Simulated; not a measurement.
# EuGeS4F2, a composed functional: a self-consistent calculation at fixed positions

Program: an electronic-structure code (development build), plane waves with its own PAW datasets. The cell is a known structure type with other elements put in, at an estimated volume. It was generated, and needn't be a real material.

## Input

Lengths are in Å, energies in eV and positions fractional. Keys for the starting density, mixing and convergence are left out.

```yaml
crystal:
  lattice:
    - [-3.23758405, 3.23758405, 3.80711778]
    - [3.23758405, -3.23758405, 3.80711778]
    - [3.23758405, 3.23758405, -3.80711778]
  atoms:
    - { symbol: Eu, position: [0.0, 0.0, 0.0] }
    - { symbol: Ge, position: [0.5, 0.5, 0.0] }
    - { symbol: S, position: [0.46722, 0.46722, 0.60724] }
    - { symbol: S, position: [0.53278, 0.14002, 0.0] }
    - { symbol: S, position: [0.85998, 0.85998, 0.39276] }
    - { symbol: S, position: [0.14002, 0.53278, 0.0] }
    - { symbol: F, position: [0.75, 0.25, 0.5] }
    - { symbol: F, position: [0.25, 0.75, 0.5] }
kpoints:
  mp_grid: { grid: [4, 4, 4], shift: [0.5, 0.5, 0.5] }
magnetization:
  spin_polarized: false
scf:
  occupations: { method: fermi_dirac }
  lower_state_search: "off"
hamiltonian:
  pseudopotentials: { kind: paw }
  xc: { exchange: { rpbe: 0.53, pbe: 0.47 }, correlation: pbe }
basis:
  ecutwfc: 420
```

## Result

- Free energy: -18297.6209 eV per cell, -2287.2026 eV per atom (its zero depends on the PAW datasets)
- Energy extrapolated to zero smearing: -18297.1036 eV per cell
- Valence electrons: 69
- k-points at the start of the run: 11
- Spin: not polarised

Electrons near each atom are the smooth valence density's integral over a sphere (radii in Å: Eu 1.40, Ge 1.40, S 1.32, F 0.96). The spheres may overlap, only waves up to 11 Å⁻¹ are summed, and the values aren't ionic charges.

| Atom | Electrons |
|---|---|
| Eu 1 | 14.54 |
| Ge 2 | 13.57 |
| S 3 | 5.23 |
| S 4 | 5.23 |
| S 5 | 5.23 |
| S 6 | 5.23 |
| F 7 | 6.55 |
| F 8 | 6.55 |

Long-wave Fourier components of the smooth valence density, as its integral over the cell times exp(-iG·r), in electrons:

| h k l | d, Å | Re | Im |
|---|---|---|---|
| 0 1 -1 | 4.933 | -1.69 | 0.00 |
| 1 0 0 | 4.933 | -1.69 | 0.00 |
| 0 1 0 | 4.933 | -1.69 | 0.00 |
| 1 0 -1 | 4.933 | -1.69 | 0.00 |
| 0 0 1 | 4.579 | 13.3 | 0.00 |
| 1 -1 0 | 4.579 | 13.3 | 0.00 |
| 1 1 -1 | 3.807 | 3.56 | 0.00 |
| 1 -1 1 | 3.238 | 22.5 | 0.00 |
| 1 -1 -1 | 3.238 | 22.5 | 0.00 |
| 1 1 0 | 2.927 | 29.0 | 7.81 |
| 0 2 -1 | 2.927 | 29.0 | -7.81 |
| 1 1 -2 | 2.927 | 29.0 | 7.81 |
| 2 0 -1 | 2.927 | 29.0 | -7.81 |
| 1 0 1 | 2.707 | 0.84 | -4.40 |

This state isn't known to be the ground state.
